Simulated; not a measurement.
# VSnFe2, PBEsol: a self-consistent calculation at fixed positions

Program: an electronic-structure code (development build), plane waves with its own PAW datasets. The cell is a crystal's, with a point defect. It was generated, and needn't be a real material.

## Input

Lengths are in Å, energies in eV and positions fractional. Keys for the starting density, mixing and convergence are left out.

```yaml
crystal:
  lattice:
    - [-0.004768, 3.193094, 3.102697]
    - [2.998725, 0.099493, 2.998436]
    - [2.954246, 3.044353, 0.143973]
  atoms:
    - { symbol: V, position: [0.020038, 0.01012, 0.009393] }
    - { symbol: Sn, position: [0.491742, 0.50366, 0.457168] }
    - { symbol: Fe, position: [0.258637, 0.262915, 0.268248] }
    - { symbol: Fe, position: [0.793451, 0.743827, 0.710491] }
kpoints:
  mp_grid: { grid: [5, 5, 5], shift: [0.0, 0.5, 0.0] }
magnetization:
  spin_polarized: false
scf:
  occupations: { method: cold, width: 0.0979 }
  lower_state_search: "off"
hamiltonian:
  pseudopotentials: { kind: paw }
  xc: pbesol
basis:
  ecutwfc: 420
```

## Result

- Free energy: -17732.2598 eV per cell, -4433.0650 eV per atom (its zero depends on the PAW datasets)
- Energy extrapolated to zero smearing: -17732.2567 eV per cell
- Valence electrons: 59
- k-points at the start of the run: 63
- Spin: not polarised

Electrons near each atom are the smooth valence density's integral over a sphere (radii in Å: V 1.40, Sn 1.40, Fe 1.40). The spheres may overlap, only waves up to 11 Å⁻¹ are summed, and the values aren't ionic charges.

| Atom | Electrons |
|---|---|
| V 1 | 12.40 |
| Sn 2 | 12.75 |
| Fe 3 | 16.03 |
| Fe 4 | 16.08 |

Long-wave Fourier components of the smooth valence density, as the integral over the cell of the density times exp(-iG·r), in electrons:

| h k l | d, Å | Re | Im |
|---|---|---|---|
| 1 0 0 | 3.568 | 2.66 | -2.11 |
| 1 1 1 | 3.562 | 3.43 | -5.44 |
| 0 1 0 | 3.411 | -1.47 | -0.34 |
| 0 0 1 | 3.343 | -4.06 | -3.21 |
| 1 0 1 | 3.061 | -6.91 | 3.33 |
| 0 1 1 | 2.978 | -6.11 | -0.06 |
| 1 1 0 | 2.971 | -6.24 | 2.89 |
| 2 1 1 | 2.225 | 29.3 | -5.46 |
| 1 -1 0 | 2.153 | 29.3 | -2.47 |
| 1 2 1 | 2.119 | 28.3 | -2.75 |
| 1 1 2 | 2.116 | 27.2 | 0.32 |
| 1 0 -1 | 2.088 | 27.5 | -5.40 |
| 0 1 -1 | 2.049 | 27.8 | -3.06 |
| 2 0 1 | 1.886 | -0.01 | -3.22 |

This state isn't known to be the ground state. Spin polarisation was switched off, and a magnetic state may lie much lower.
